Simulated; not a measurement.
# La2AuBi2, a composed functional: a self-consistent calculation at fixed positions

Program: an electronic-structure code (development build), plane waves with its own PAW datasets. The cell is a crystal's, with a point defect. It was generated, and needn't be a real material.

## Input

Lengths are in Å, energies in eV and positions fractional. Keys for the starting density, mixing and convergence are left out.

```yaml
crystal:
  lattice:
    - [-3.447899, 6.905248, 3.412638]
    - [3.509981, 0.011217, 3.452285]
    - [3.582373, 3.550448, -0.061175]
  atoms:
    - { symbol: La, position: [0.966733, 0.962997, 0.967424] }
    - { symbol: La, position: [0.480448, 0.459058, 0.027279] }
    - { symbol: Au, position: [0.115504, 0.276414, 0.287159] }
    - { symbol: Bi, position: [0.235, 0.846877, 0.540152] }
    - { symbol: Bi, position: [0.810686, 0.250874, 0.459726] }
kpoints:
  mp_grid: { grid: [3, 4, 4], shift: [0.5, 0.5, 0.5] }
magnetization:
  spin_polarized: false
scf:
  occupations: { method: fermi_dirac, width: 0.0437 }
  lower_state_search: "off"
hamiltonian:
  pseudopotentials: { kind: paw }
  xc: { exchange: r2scan, correlation: pbe }
basis:
  ecutwfc: 500
```

## Result

- Free energy: -50508.2007 eV per cell, -10101.6401 eV per atom (its zero depends on the PAW datasets)
- Energy extrapolated to zero smearing: -50508.1904 eV per cell
- Valence electrons: 71
- k-points at the start of the run: 24
- Spin: not polarised

Electrons near each atom are the smooth valence density's integral over a sphere (radii in Å: La 1.40, Au 1.40, Bi 1.40). The spheres may overlap, only waves up to 11 Å⁻¹ are summed, and the values aren't ionic charges.

| Atom | Electrons |
|---|---|
| La 1 | 8.33 |
| La 2 | 8.12 |
| Au 3 | 18.48 |
| Bi 4 | 13.31 |
| Bi 5 | 13.20 |

Long-wave Fourier components of the smooth valence density, as its integral over the cell times exp(-iG·r), in electrons:

| h k l | d, Å | Re | Im |
|---|---|---|---|
| 1 0 0 | 7.973 | 19.5 | -11.8 |
| 1 0 1 | 4.284 | -12.3 | -5.69 |
| 0 1 1 | 4.258 | -24.9 | 11.4 |
| 0 1 0 | 4.199 | 3.72 | -16.5 |
| 0 0 1 | 4.129 | -11.9 | -14.0 |
| 1 1 1 | 4.033 | -13.3 | 26.4 |
| 1 -1 0 | 4.018 | 1.83 | 8.34 |
| 2 0 0 | 3.987 | -4.98 | -5.14 |
| 1 -1 -1 | 3.529 | 10.3 | 5.36 |
| 2 0 1 | 3.497 | 13.1 | -0.26 |
| 1 1 0 | 3.472 | 15.2 | -12.2 |
| 1 0 -1 | 3.256 | -1.78 | 10.7 |
| 2 -1 0 | 3.184 | 0.06 | 4.02 |
| 2 1 1 | 3.174 | 3.35 | 12.9 |

This state isn't known to be the ground state.
